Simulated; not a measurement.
# Ga3Os, ωPBEh: a self-consistent calculation at fixed positions

Program: an electronic-structure code (development build), plane waves with its own PAW datasets. The cell is a known structure type with other elements put in, then strained and with its atoms displaced. It was generated, and needn't be a real material.

## Input

Lengths are in Å, energies in eV and positions fractional. Keys for the starting density, mixing and convergence are left out.

```yaml
crystal:
  lattice:
    - [4.008331, -0.007138, -0.0004]
    - [-0.007138, 4.014514, 0.001534]
    - [-0.0004, 0.001534, 4.016365]
  atoms:
    - { symbol: Ga, position: [0.995576, 0.545524, 0.474972], spin: 0.0 }
    - { symbol: Ga, position: [0.490534, 0.006186, 0.535718], spin: 0.0 }
    - { symbol: Ga, position: [0.460179, 0.532451, 0.965341], spin: 0.0 }
    - { symbol: Os, position: [0.980654, 0.053226, 0.008365], spin: 2.0 }
kpoints:
  mp_grid: { grid: [3, 3, 3], shift: [0, 0, 0] }
magnetization:
  spin_polarized: true
scf:
  occupations: { method: gaussian, width: 0.012 }
  lower_state_search: full
hamiltonian:
  pseudopotentials: { kind: paw }
  xc: wpbeh
basis:
  ecutwfc: 420
```

## Result

The hybrid ran on the mesh above. Its free energy and density were then corrected to a 5×5×5 mesh, by adding the change that a PBE run showed between the two meshes.

- Free energy: -22724.4776 eV per cell, -5681.1194 eV per atom (its zero depends on the PAW datasets)
- Valence electrons: 55
- Spin: collinear
- Total spin moment of the cell: about 0.1 μB

Electrons near each atom are the smooth valence density's integral over a sphere (radii in Å: Ga 1.40, Os 1.40). The spheres may overlap, only waves up to 11 Å⁻¹ are summed, and the values aren't ionic charges. The spin moments are the program's own, from other spheres that don't overlap.

| Atom | Electrons | Spin moment, μB |
|---|---|---|
| Ga 1 | 12.00 | 0.03 |
| Ga 2 | 12.06 | 0.03 |
| Ga 3 | 12.06 | 0.01 |
| Os 4 | 14.66 | 0.16 |

Long-wave Fourier components of the smooth valence density, as its integral over the cell times exp(-iG·r), in electrons:

| h k l | d, Å | Re | Im |
|---|---|---|---|
| 0 0 1 | 4.016 | 1.35 | 2.31 |
| 0 1 0 | 4.014 | 1.21 | 0.80 |
| 1 0 0 | 4.008 | 1.45 | -1.50 |
| 1 -1 0 | 2.841 | -1.56 | 4.08 |
| 0 1 1 | 2.840 | -0.69 | -2.21 |
| 0 1 -1 | 2.838 | -0.51 | -4.20 |
| 1 0 -1 | 2.837 | -0.68 | 4.82 |
| 1 0 1 | 2.837 | 0.70 | -6.49 |
| 1 1 0 | 2.832 | -0.19 | 0.66 |
| 1 -1 -1 | 2.320 | 28.1 | 8.60 |
| 1 -1 1 | 2.319 | 26.5 | 9.88 |
| 1 1 1 | 2.315 | 28.9 | -2.01 |
| 1 1 -1 | 2.314 | 28.5 | -3.60 |
| 0 0 2 | 2.008 | 24.3 | 1.54 |

This state isn't known to be the ground state.
